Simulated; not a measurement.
# BeCu, r2SCAN: a self-consistent calculation at fixed positions

Program: an electronic-structure code (development build), plane waves with its own PAW datasets. The cell matches entry 9008807 of the Crystallography Open Database, at 0.987 times its volume per atom.

## Input

Lengths are in Å, energies in eV and positions fractional. Keys for the starting density, mixing and convergence are left out.

```yaml
crystal:
  lattice:
    - [2.686222, 0.0, 0.0]
    - [0.0, 2.686222, 0.0]
    - [0.0, 0.0, 2.686222]
  atoms:
    - { symbol: Be, position: [0.0, 0.0, 0.0] }
    - { symbol: Cu, position: [0.5, 0.5, 0.5] }
kpoints:
  mp_grid: { grid: [7, 7, 7], shift: [0.0, 0.0, 0.0] }
magnetization:
  spin_polarized: false
scf:
  occupations: { method: fermi_dirac }
  lower_state_search: "off"
hamiltonian:
  pseudopotentials: { kind: paw }
  xc: r2scan
basis:
  ecutwfc: 500
```

## Result

- Free energy: -6724.8402 eV per cell, -3362.4201 eV per atom (its zero depends on the PAW datasets)
- Energy extrapolated to zero smearing: -6724.8346 eV per cell
- Valence electrons: 21
- k-points at the start of the run: 20
- Spin: not polarised

Electrons near each atom are the smooth valence density's integral over a sphere (radii in Å: Be 1.31, Cu 1.40). The spheres may overlap, only waves up to 11 Å⁻¹ are summed, and the values aren't ionic charges.

| Atom | Electrons |
|---|---|
| Be 1 | 2.18 |
| Cu 2 | 19.12 |

Long-wave Fourier components of the smooth valence density, as its integral over the cell times exp(-iG·r), in electrons:

| h k l | d, Å | Re | Im |
|---|---|---|---|
| 0 0 1 | 2.686 | -13.4 | 0.00 |
| 0 1 0 | 2.686 | -13.4 | 0.00 |
| 1 0 0 | 2.686 | -13.4 | 0.00 |
| 0 1 1 | 1.899 | 10.8 | 0.00 |
| 0 1 -1 | 1.899 | 10.8 | 0.00 |
| 1 0 1 | 1.899 | 10.8 | 0.00 |
| 1 0 -1 | 1.899 | 10.8 | 0.00 |
| 1 1 0 | 1.899 | 10.8 | 0.00 |
| 1 -1 0 | 1.899 | 10.8 | 0.00 |
| 1 1 1 | 1.551 | -9.00 | 0.00 |
| 1 1 -1 | 1.551 | -9.00 | 0.00 |
| 1 -1 1 | 1.551 | -9.00 | 0.00 |
| 1 -1 -1 | 1.551 | -9.00 | 0.00 |
| 0 0 2 | 1.343 | 7.40 | 0.00 |

This state isn't known to be the ground state.
